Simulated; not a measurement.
# Mo4B4, r2SCAN +U: a self-consistent calculation at fixed positions

Program: an electronic-structure code (development build), plane waves with its own PAW datasets. The cell is strained, with displaced atoms. It was generated, and needn't be a real material.

## Input

Lengths are in Å, energies in eV and positions fractional. Keys for the starting density, mixing and convergence are left out.

```yaml
crystal:
  lattice:
    - [-0.009125, 3.162634, -0.04445]
    - [3.14918, -0.009125, -0.020025]
    - [1.62475, 1.698222, -8.856685]
  atoms:
    - { symbol: Mo, position: [0.20794, 0.212002, 0.603207] }
    - { symbol: Mo, position: [0.937658, 0.437201, 0.107502] }
    - { symbol: Mo, position: [0.526932, 0.068589, 0.895716] }
    - { symbol: Mo, position: [0.80454, 0.782442, 0.387428] }
    - { symbol: B, position: [0.355626, 0.354827, 0.294379] }
    - { symbol: B, position: [0.096079, 0.608373, 0.796186] }
    - { symbol: B, position: [0.397148, 0.908341, 0.201661] }
    - { symbol: B, position: [0.644385, 0.656781, 0.707109] }
kpoints:
  mp_grid: { grid: [6, 6, 2], shift: [0.5, 0.5, 0.5] }
magnetization:
  spin_polarized: false
scf:
  occupations: { method: fermi_dirac }
  lower_state_search: "off"
hamiltonian:
  pseudopotentials: { kind: paw }
  xc: r2scan
  hubbard:
    projectors: all-electron-ortho-atomic
    sites: [{ species: Mo, l: d, u_eff: 2.55 }]
basis:
  ecutwfc: 500
```

## Result

- Free energy: -20487.3719 eV per cell, -2560.9215 eV per atom (its zero depends on the PAW datasets)
- Energy extrapolated to zero smearing: -20487.3164 eV per cell
- Valence electrons: 68
- k-points at the start of the run: 36
- Spin: not polarised

Electrons near each atom are the smooth valence density's integral over a sphere (radii in Å: Mo 1.40, B 1.15). The spheres may overlap, only waves up to 11 Å⁻¹ are summed, and the values aren't ionic charges.

| Atom | Electrons |
|---|---|
| Mo 1 | 12.79 |
| Mo 2 | 12.90 |
| Mo 3 | 12.85 |
| Mo 4 | 12.89 |
| B 5 | 3.34 |
| B 6 | 3.28 |
| B 7 | 3.34 |
| B 8 | 3.28 |

Eigenvalues of the Hubbard occupation matrices (for one spin):

- Mo 1 4d: 0.42 0.48 0.52 0.56 0.59
- Mo 2 4d: 0.42 0.46 0.55 0.57 0.59
- Mo 3 4d: 0.41 0.47 0.54 0.56 0.60
- Mo 4 4d: 0.42 0.46 0.55 0.56 0.59

Long-wave Fourier components of the smooth valence density, as the integral over the cell of the density times exp(-iG·r), in electrons:

| h k l | d, Å | Re | Im |
|---|---|---|---|
| 0 0 1 | 8.821 | 0.33 | -0.79 |
| 0 0 2 | 4.411 | 2.36 | 0.15 |
| 1 0 1 | 3.127 | 4.73 | -4.30 |
| 0 1 1 | 3.107 | 5.29 | 2.64 |
| 1 0 0 | 3.097 | 2.52 | 2.51 |
| 0 1 0 | 3.093 | 1.77 | -4.59 |
| 0 0 3 | 2.940 | 0.37 | 0.73 |
| 1 0 2 | 2.818 | -9.05 | -10.3 |
| 0 1 2 | 2.791 | -10.2 | 7.85 |
| 0 1 -1 | 2.761 | -8.65 | -10.0 |
| 1 0 -1 | 2.753 | -10.7 | 9.78 |
| 1 0 3 | 2.388 | 12.5 | -11.0 |
| 0 1 3 | 2.364 | 11.8 | 12.7 |
| 0 1 -2 | 2.335 | 11.3 | -11.5 |

This state isn't known to be the ground state.
